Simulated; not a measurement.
# LiPbSiS4, PBE: a self-consistent calculation at fixed positions

Program: an electronic-structure code (development build), plane waves with its own PAW datasets. The cell is a crystal's, with a point defect. It was generated, and needn't be a real material.

## Input

Lengths are in Å, energies in eV and positions fractional. Keys for the starting density, mixing and convergence are left out.

```yaml
crystal:
  lattice:
    - [-3.160745, 3.197816, 3.84593]
    - [3.254421, -3.218685, 3.941643]
    - [3.055467, 3.113408, -3.863369]
  atoms:
    - { symbol: Li, position: [0.767501, 0.226938, 0.475068] }
    - { symbol: Pb, position: [0.552184, 0.487498, 0.981291] }
    - { symbol: Si, position: [0.949029, 0.975913, 0.952366] }
    - { symbol: S, position: [0.335009, 0.373247, 0.391736] }
    - { symbol: S, position: [0.67682, 0.019321, 0.988753] }
    - { symbol: S, position: [0.954639, 0.927663, 0.639559] }
    - { symbol: S, position: [0.029034, 0.667868, 0.999101] }
kpoints:
  mp_grid: { grid: [4, 4, 4], shift: [0.5, 0.5, 0.0] }
magnetization:
  spin_polarized: false
scf:
  occupations: { method: fermi_dirac }
  lower_state_search: "off"
hamiltonian:
  pseudopotentials: { kind: paw }
  xc: pbe
basis:
  ecutwfc: 420
```

## Result

- Free energy: -16355.3915 eV per cell, -2336.4845 eV per atom (its zero depends on the PAW datasets)
- Energy extrapolated to zero smearing: -16355.3237 eV per cell
- Valence electrons: 45
- k-points at the start of the run: 32
- Spin: not polarised

Electrons near each atom are the smooth valence density's integral over a sphere (radii in Å: Li 1.40, Pb 1.40, Si 1.40, S 1.32). The spheres may overlap, only waves up to 11 Å⁻¹ are summed, and the values aren't ionic charges.

| Atom | Electrons |
|---|---|
| Li 1 | 2.73 |
| Pb 2 | 11.81 |
| Si 3 | 5.51 |
| S 4 | 5.20 |
| S 5 | 5.77 |
| S 6 | 5.77 |
| S 7 | 5.39 |

Long-wave Fourier components of the smooth valence density, as its integral over the cell times exp(-iG·r), in electrons:

| h k l | d, Å | Re | Im |
|---|---|---|---|
| 0 1 0 | 4.960 | -4.69 | -0.57 |
| 0 1 -1 | 4.913 | -2.53 | 1.52 |
| 1 0 0 | 4.890 | -3.01 | 7.04 |
| 1 0 -1 | 4.843 | -2.62 | 3.12 |
| 1 -1 0 | 4.536 | 12.6 | -2.46 |
| 0 0 1 | 4.388 | 12.1 | 2.40 |
| 1 1 -1 | 3.893 | 4.79 | -2.71 |
| 1 -1 1 | 3.154 | 3.72 | -1.45 |
| 1 -1 -1 | 3.153 | 1.68 | -5.17 |
| 0 2 -1 | 2.985 | 10.5 | -7.24 |
| 1 1 0 | 2.932 | 9.40 | 7.81 |
| 2 0 -1 | 2.924 | 7.73 | -13.1 |
| 1 1 -2 | 2.893 | 7.85 | 3.47 |
| 1 -2 0 | 2.705 | -7.97 | 5.25 |

This state isn't known to be the ground state.
